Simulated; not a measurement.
# O12Co2Re2Sr4, a composed functional: a self-consistent calculation at fixed positions

Program: an electronic-structure code (development build), plane waves with its own PAW datasets. The cell is a slab in vacuum. It was generated, and needn't be a real material.

## Input

Lengths are in Å, energies in eV and positions fractional. Keys for the starting density, mixing and convergence are left out.

```yaml
crystal:
  lattice:
    - [5.538625, 0.0, 0.0]
    - [2.7697, -9.202465, 0.0]
    - [0.0, 0.0, 11.958552]
  atoms:
    - { symbol: O, position: [0.388957, 0.421618, 0.073323] }
    - { symbol: O, position: [0.679825, 0.844503, 0.287953] }
    - { symbol: O, position: [0.852685, 0.438661, 0.063116] }
    - { symbol: O, position: [0.135834, 0.891794, 0.256677] }
    - { symbol: O, position: [0.94384, 0.158152, 0.152673] }
    - { symbol: O, position: [0.169731, 0.620448, 0.350947] }
    - { symbol: O, position: [0.404938, 0.13409, 0.178442] }
    - { symbol: O, position: [0.802288, 0.566634, 0.380807] }
    - { symbol: Co, position: [0.190286, 0.268616, 0.120006] }
    - { symbol: Co, position: [0.43196, 0.706692, 0.314787] }
    - { symbol: Re, position: [0.541006, 0.53162, 0.010194] }
    - { symbol: Re, position: [0.794077, 0.984933, 0.218384] }
    - { symbol: Sr, position: [0.34628, 0.937107, 0.090741] }
    - { symbol: Sr, position: [0.66268, 0.349878, 0.283911] }
    - { symbol: Sr, position: [0.987402, 0.629956, 0.15921] }
    - { symbol: Sr, position: [0.243745, 0.092701, 0.338403] }
    - { symbol: O, position: [0.499666, 0.64816, 0.152304] }
    - { symbol: O, position: [0.802648, 0.068893, 0.358413] }
    - { symbol: O, position: [0.863529, 0.908651, 0.086065] }
    - { symbol: O, position: [0.101927, 0.361688, 0.265326] }
kpoints:
  mp_grid: { grid: [4, 2, 1], shift: [0.0, 0.5, 0.0] }
magnetization:
  spin_polarized: false
scf:
  occupations: { method: gaussian, width: 0.0407 }
  lower_state_search: "off"
hamiltonian:
  pseudopotentials: { kind: paw }
  xc: { exchange: r2scan, correlation: pbesol }
basis:
  ecutwfc: 500
```

## Result

- Free energy: -53138.5627 eV per cell, -2656.9281 eV per atom (its zero depends on the PAW datasets)
- Energy extrapolated to zero smearing: -53138.5582 eV per cell
- Valence electrons: 176
- k-points at the start of the run: 4
- Spin: not polarised

Electrons near each atom are the smooth valence density's integral over a sphere (radii in Å: O 0.95, Co 1.39, Re 1.40, Sr 1.40). The spheres may overlap, only waves up to 11 Å⁻¹ are summed, and the values aren't ionic charges.

| Atom | Electrons |
|---|---|
| O 1 | 5.86 |
| O 2 | 5.71 |
| O 3 | 5.76 |
| O 4 | 5.80 |
| O 5 | 5.67 |
| O 6 | 5.45 |
| O 7 | 5.94 |
| O 8 | 5.37 |
| Co 9 | 17.50 |
| Co 10 | 16.45 |
| Re 11 | 14.40 |
| Re 12 | 14.86 |
| Sr 13 | 8.15 |
| Sr 14 | 7.99 |
| Sr 15 | 8.05 |
| Sr 16 | 8.20 |
| O 17 | 5.68 |
| O 18 | 5.74 |
| O 19 | 5.84 |
| O 20 | 5.57 |

Long-wave Fourier components of the smooth valence density, as its integral over the cell times exp(-iG·r), in electrons:

| h k l | d, Å | Re | Im |
|---|---|---|---|
| 0 0 1 | 11.959 | 39.8 | -126 |
| 0 1 0 | 9.203 | -4.50 | 3.26 |
| 0 1 1 | 7.293 | -7.20 | -22.1 |
| 0 1 -1 | 7.293 | -13.5 | -2.52 |
| 0 0 2 | 5.979 | -35.7 | -22.4 |
| 1 1 0 | 5.304 | 4.55 | -15.3 |
| 1 0 0 | 5.304 | -6.67 | -5.18 |
| 0 1 2 | 5.014 | -44.6 | -10.5 |
| 0 1 -2 | 5.014 | -2.59 | -1.68 |
| 1 1 1 | 4.848 | -9.18 | -2.17 |
| 1 1 -1 | 4.848 | 4.18 | -4.85 |
| 1 0 1 | 4.848 | -8.93 | -7.18 |
| 1 0 -1 | 4.848 | 0.71 | -3.79 |
| 0 2 0 | 4.601 | 9.70 | -8.71 |

This state isn't known to be the ground state.
